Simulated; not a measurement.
# Ho6MoSb2, PBE: a self-consistent calculation at fixed positions

Program: an electronic-structure code (development build), plane waves with its own PAW datasets. The cell is a known structure type with other elements put in, then strained and with its atoms displaced. It was generated, and needn't be a real material.

## Input

Lengths are in Å, energies in eV and positions fractional. Keys for the starting density, mixing and convergence are left out.

```yaml
crystal:
  lattice:
    - [3.946209, 6.838972, 0.00403]
    - [-3.957686, 6.845597, 0.004673]
    - [-0.000345, 0.0027, 4.252424]
  atoms:
    - { symbol: Ho, position: [0.231754, 0.76361, 0.986219] }
    - { symbol: Ho, position: [0.757556, 0.02174, 0.988982] }
    - { symbol: Ho, position: [0.007059, 0.245044, 0.986977] }
    - { symbol: Mo, position: [0.988978, 0.022191, 0.454713] }
    - { symbol: Ho, position: [0.598456, 0.411495, 0.507867] }
    - { symbol: Ho, position: [0.391006, 0.992454, 0.508045] }
    - { symbol: Ho, position: [0.012916, 0.609781, 0.520976] }
    - { symbol: Sb, position: [0.348957, 0.300007, 0.007216] }
    - { symbol: Sb, position: [0.665378, 0.657204, 0.014446] }
kpoints:
  mp_grid: { grid: [3, 3, 4], shift: [0.0, 0.0, 0.0] }
magnetization:
  spin_polarized: false
scf:
  occupations: { method: fermi_dirac }
  lower_state_search: "off"
hamiltonian:
  pseudopotentials: { kind: paw }
  xc: pbe
basis:
  ecutwfc: 420
```

## Result

- Free energy: -85830.4534 eV per cell, -9536.7170 eV per atom (its zero depends on the PAW datasets)
- Energy extrapolated to zero smearing: -85828.5585 eV per cell
- Valence electrons: 170
- k-points at the start of the run: 19
- Spin: not polarised

Electrons near each atom are the smooth valence density's integral over a sphere (radii in Å: Ho 1.40, Mo 1.40, Sb 1.40). The spheres may overlap, only waves up to 11 Å⁻¹ are summed, and the values aren't ionic charges.

| Atom | Electrons |
|---|---|
| Ho 1 | 19.14 |
| Ho 2 | 19.19 |
| Ho 3 | 19.20 |
| Mo 4 | 12.86 |
| Ho 5 | 19.00 |
| Ho 6 | 19.01 |
| Ho 7 | 18.96 |
| Sb 8 | 13.35 |
| Sb 9 | 13.31 |

Long-wave Fourier components of the smooth valence density, as its integral over the cell times exp(-iG·r), in electrons:

| h k l | d, Å | Re | Im |
|---|---|---|---|
| 0 1 0 | 6.849 | 10.1 | -3.00 |
| 1 1 0 | 6.842 | 12.1 | -2.56 |
| 1 0 0 | 6.839 | 8.69 | -1.74 |
| 0 0 1 | 4.252 | 12.8 | 3.24 |
| 1 2 0 | 3.954 | -2.76 | -1.02 |
| 1 -1 0 | 3.952 | -4.59 | -6.55 |
| 2 1 0 | 3.948 | -2.89 | 10.7 |
| 0 1 1 | 3.614 | 7.72 | -6.58 |
| 1 1 1 | 3.614 | 3.91 | -1.17 |
| 1 0 1 | 3.612 | 7.85 | 1.71 |
| 0 1 -1 | 3.611 | 9.44 | -2.29 |
| 1 0 -1 | 3.611 | 5.58 | 0.95 |
| 1 1 -1 | 3.610 | 6.53 | 2.17 |
| 0 2 0 | 3.425 | 5.48 | -7.96 |

This state isn't known to be the ground state.
